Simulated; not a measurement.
# ZnCa2N2, PBE: a self-consistent calculation at fixed positions

Program: an electronic-structure code (development build), plane waves with its own PAW datasets. The cell matches entry 1005002 of the Crystallography Open Database, at 0.976 times its volume per atom.

## Input

Lengths are in Å, energies in eV and positions fractional. Keys for the starting density, mixing and convergence are left out.

```yaml
crystal:
  lattice:
    - [0.0, 3.554022, 0.0]
    - [3.554022, 0.0, 0.0]
    - [1.777011, 1.777011, -6.277086]
  atoms:
    - { symbol: Zn, position: [0.0, 0.0, 0.0] }
    - { symbol: Ca, position: [0.336, 0.336, 0.328] }
    - { symbol: Ca, position: [0.664, 0.664, 0.672] }
    - { symbol: "N", position: [0.1455, 0.1455, 0.709] }
    - { symbol: "N", position: [0.8545, 0.8545, 0.291] }
kpoints:
  mp_grid: { grid: [5, 5, 3], shift: [0.5, 0.5, 0.5] }
magnetization:
  spin_polarized: false
scf:
  occupations: { method: fermi_dirac }
  lower_state_search: "off"
hamiltonian:
  pseudopotentials: { kind: paw }
  xc: pbe
basis:
  ecutwfc: 420
```

## Result

- Free energy: -7724.2548 eV per cell, -1544.8510 eV per atom (its zero depends on the PAW datasets)
- Energy extrapolated to zero smearing: -7724.2538 eV per cell
- Valence electrons: 42
- k-points at the start of the run: 24
- Spin: not polarised

Electrons near each atom are the smooth valence density's integral over a sphere (radii in Å: Zn 1.40, Ca 1.40, N 1.02). The spheres may overlap, only waves up to 11 Å⁻¹ are summed, and the values aren't ionic charges.

| Atom | Electrons |
|---|---|
| Zn 1 | 12.03 |
| Ca 2 | 8.63 |
| Ca 3 | 8.63 |
| N 4 | 4.83 |
| N 5 | 4.83 |

Long-wave Fourier components of the smooth valence density, as the integral over the cell of the density times exp(-iG·r), in electrons:

| h k l | d, Å | Re | Im |
|---|---|---|---|
| 0 0 1 | 6.277 | 0.39 | 0.00 |
| 0 1 0 | 3.420 | 7.33 | 0.00 |
| 0 1 1 | 3.420 | 7.33 | 0.00 |
| 1 0 0 | 3.420 | 7.33 | 0.00 |
| 1 0 1 | 3.420 | 7.33 | 0.00 |
| 0 0 2 | 3.139 | -4.58 | 0.00 |
| 0 1 2 | 2.709 | 12.4 | 0.00 |
| 0 1 -1 | 2.709 | 12.4 | 0.00 |
| 1 0 2 | 2.709 | 12.4 | 0.00 |
| 1 0 -1 | 2.709 | 12.4 | 0.00 |
| 1 1 1 | 2.513 | 22.8 | 0.00 |
| 1 -1 0 | 2.513 | 22.8 | 0.00 |
| 1 1 0 | 2.333 | 1.58 | 0.00 |
| 1 1 2 | 2.333 | 1.58 | 0.00 |

This state isn't known to be the ground state.
